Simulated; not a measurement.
# HBr, PBE: a self-consistent calculation at fixed positions

Program: an electronic-structure code (development build), plane waves with its own PAW datasets. The cell is a known structure type with other elements put in, then strained and with its atoms displaced. It was generated, and needn't be a real material.

## Input

Lengths are in Å, energies in eV and positions fractional. Keys for the starting density, mixing and convergence are left out.

```yaml
crystal:
  lattice:
    - [-2.715404, 2.847303, -0.069959]
    - [2.748078, -0.043024, 3.083159]
    - [2.751905, 2.883254, -0.043529]
  atoms:
    - { symbol: H, position: [0.98628, 0.961639, 0.000146] }
    - { symbol: Br, position: [0.510383, 0.984683, 0.476858] }
kpoints:
  mp_grid: { grid: [6, 6, 5], shift: [0.0, 0.5, 0.0] }
magnetization:
  spin_polarized: false
scf:
  occupations: { method: fermi_dirac }
  lower_state_search: "off"
hamiltonian:
  pseudopotentials: { kind: paw }
  xc: pbe
basis:
  ecutwfc: 420
```

## Result

- Free energy: -2796.7043 eV per cell, -1398.3522 eV per atom (its zero depends on the PAW datasets)
- Energy extrapolated to zero smearing: -2796.6893 eV per cell
- Valence electrons: 8
- k-points at the start of the run: 90
- Spin: not polarised

Electrons near each atom are the smooth valence density's integral over a sphere (radii in Å: H 0.66, Br 1.40). The spheres may overlap, only waves up to 11 Å⁻¹ are summed, and the values aren't ionic charges.

| Atom | Electrons |
|---|---|
| H 1 | 0.34 |
| Br 2 | 5.77 |

Long-wave Fourier components of the smooth valence density, as its integral over the cell times exp(-iG·r), in electrons:

| h k l | d, Å | Re | Im |
|---|---|---|---|
| 0 0 1 | 3.371 | -2.82 | -0.51 |
| 1 -1 0 | 3.361 | -2.81 | 0.47 |
| 0 1 1 | 3.309 | -2.69 | -0.67 |
| 1 0 0 | 3.258 | -2.69 | 0.27 |
| 0 1 0 | 3.068 | 3.30 | 0.39 |
| 1 0 1 | 2.863 | 2.95 | 0.24 |
| 1 -1 -1 | 2.733 | 2.61 | -0.75 |
| 1 -1 1 | 2.136 | 1.29 | -0.06 |
| 1 1 1 | 2.053 | 1.08 | 0.23 |
| 1 -2 -1 | 2.051 | 1.03 | -0.43 |
| 1 0 -1 | 2.031 | 1.05 | -0.14 |
| 0 1 2 | 1.990 | 0.92 | 0.33 |
| 2 -1 0 | 1.964 | 0.91 | -0.16 |
| 1 -2 0 | 1.840 | -0.20 | 0.03 |

This state isn't known to be the ground state.
